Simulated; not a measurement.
# Ba2F2Zn2Sb2, PBE: a self-consistent calculation at fixed positions

Program: an electronic-structure code (development build), plane waves with its own PAW datasets. The cell matches entry 7203813 of the Crystallography Open Database, at 0.982 times its volume per atom.

## Input

Lengths are in Å, energies in eV and positions fractional. Keys for the starting density, mixing and convergence are left out.

```yaml
crystal:
  lattice:
    - [4.41107, 0.0, 0.0]
    - [0.0, 4.41107, 0.0]
    - [0.0, 0.0, 9.718804]
  atoms:
    - { symbol: Ba, position: [0.75, 0.75, 0.35079] }
    - { symbol: Ba, position: [0.25, 0.25, 0.64921] }
    - { symbol: F, position: [0.25, 0.75, 0.5] }
    - { symbol: F, position: [0.75, 0.25, 0.5] }
    - { symbol: Zn, position: [0.25, 0.75, 0.0] }
    - { symbol: Zn, position: [0.75, 0.25, 0.0] }
    - { symbol: Sb, position: [0.25, 0.25, 0.16604] }
    - { symbol: Sb, position: [0.75, 0.75, 0.83396] }
kpoints:
  mp_grid: { grid: [4, 4, 2], shift: [0.0, 0.0, 0.5] }
magnetization:
  spin_polarized: false
scf:
  occupations: { method: fermi_dirac }
  lower_state_search: "off"
hamiltonian:
  pseudopotentials: { kind: paw }
  xc: pbe
basis:
  ecutwfc: 420
```

## Result

- Free energy: -33131.6316 eV per cell, -4141.4540 eV per atom (its zero depends on the PAW datasets)
- Energy extrapolated to zero smearing: -33131.6167 eV per cell
- Valence electrons: 88
- k-points at the start of the run: 6
- Spin: not polarised

Electrons near each atom are the smooth valence density's integral over a sphere (radii in Å: Ba 1.40, F 0.96, Zn 1.40, Sb 1.40). The spheres may overlap, only waves up to 11 Å⁻¹ are summed, and the values aren't ionic charges.

| Atom | Electrons |
|---|---|
| Ba 1 | 7.36 |
| Ba 2 | 7.36 |
| F 3 | 6.71 |
| F 4 | 6.71 |
| Zn 5 | 11.22 |
| Zn 6 | 11.22 |
| Sb 7 | 13.25 |
| Sb 8 | 13.25 |

Long-wave Fourier components of the smooth valence density, as its integral over the cell times exp(-iG·r), in electrons:

| h k l | d, Å | Re | Im |
|---|---|---|---|
| 0 0 1 | 9.719 | 13.1 | 0.00 |
| 0 0 2 | 4.859 | 17.7 | 0.00 |
| 0 1 1 | 4.017 | -10.6 | 0.00 |
| 0 1 -1 | 4.017 | 10.6 | 0.00 |
| 1 0 1 | 4.017 | -10.6 | 0.00 |
| 1 0 -1 | 4.017 | 10.6 | 0.00 |
| 0 1 2 | 3.266 | -24.2 | 0.00 |
| 0 1 -2 | 3.266 | 24.2 | 0.00 |
| 1 0 2 | 3.266 | -24.2 | 0.00 |
| 1 0 -2 | 3.266 | 24.2 | 0.00 |
| 0 0 3 | 3.240 | -5.46 | 0.00 |
| 1 1 0 | 3.119 | 2.75 | 0.00 |
| 1 -1 0 | 3.119 | -2.75 | 0.00 |
| 1 1 1 | 2.970 | 0.89 | 0.00 |

This state isn't known to be the ground state.
